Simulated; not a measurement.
# P4Ge4, PBE: a self-consistent calculation at fixed positions

Program: an electronic-structure code (development build), plane waves with its own PAW datasets. The cell is strained, with displaced atoms. It was generated, and needn't be a real material.

## Input

Lengths are in Å, energies in eV and positions fractional. Keys for the starting density, mixing and convergence are left out.

```yaml
crystal:
  lattice:
    - [1.720683, 1.792355, 2.775211]
    - [5.177481, -1.730139, -2.824518]
    - [1.790615, 5.131475, -2.663665]
  atoms:
    - { symbol: P, position: [0.290063, 0.145656, 0.279942] }
    - { symbol: P, position: [0.775203, 0.640057, 0.283555] }
    - { symbol: P, position: [0.013894, 0.408989, 0.778263] }
    - { symbol: P, position: [0.526341, 0.887103, 0.772997] }
    - { symbol: Ge, position: [0.008718, 0.997628, 0.98818] }
    - { symbol: Ge, position: [0.516019, 0.492612, 0.016012] }
    - { symbol: Ge, position: [0.768223, 0.253651, 0.497321] }
    - { symbol: Ge, position: [0.241358, 0.75505, 0.493343] }
kpoints:
  mp_grid: { grid: [5, 3, 3], shift: [0.5, 0.5, 0.5] }
magnetization:
  spin_polarized: false
scf:
  occupations: { method: fermi_dirac }
  lower_state_search: "off"
hamiltonian:
  pseudopotentials: { kind: paw }
  xc: pbe
basis:
  ecutwfc: 420
```

## Result

- Free energy: -20201.5477 eV per cell, -2525.1935 eV per atom (its zero depends on the PAW datasets)
- Energy extrapolated to zero smearing: -20201.5124 eV per cell
- Valence electrons: 76
- k-points at the start of the run: 23
- Spin: not polarised

Electrons near each atom are the smooth valence density's integral over a sphere (radii in Å: P 1.39, Ge 1.40). The spheres may overlap, only waves up to 11 Å⁻¹ are summed, and the values aren't ionic charges.

| Atom | Electrons |
|---|---|
| P 1 | 4.80 |
| P 2 | 4.81 |
| P 3 | 4.78 |
| P 4 | 4.76 |
| Ge 5 | 13.10 |
| Ge 6 | 13.31 |
| Ge 7 | 13.20 |
| Ge 8 | 13.24 |

Long-wave Fourier components of the smooth valence density, as its integral over the cell times exp(-iG·r), in electrons:

| h k l | d, Å | Re | Im |
|---|---|---|---|
| 0 1 0 | 5.945 | -0.30 | -0.06 |
| 0 0 1 | 5.738 | -0.36 | -0.98 |
| 0 1 1 | 4.731 | -0.36 | 1.45 |
| 0 1 -1 | 3.710 | 0.03 | -2.08 |
| 1 0 0 | 3.600 | 1.60 | 0.67 |
| 1 0 1 | 3.448 | -1.83 | 2.44 |
| 1 -1 0 | 3.292 | -0.39 | -2.46 |
| 1 1 1 | 2.993 | 0.26 | -0.52 |
| 0 2 0 | 2.973 | 0.20 | 2.12 |
| 1 -1 1 | 2.973 | 32.1 | -5.57 |
| 0 2 1 | 2.942 | 31.9 | 3.35 |
| 1 1 0 | 2.903 | 31.9 | -5.12 |
| 0 0 2 | 2.869 | 31.2 | 2.89 |
| 0 1 2 | 2.865 | -0.30 | 2.66 |

This state isn't known to be the ground state.
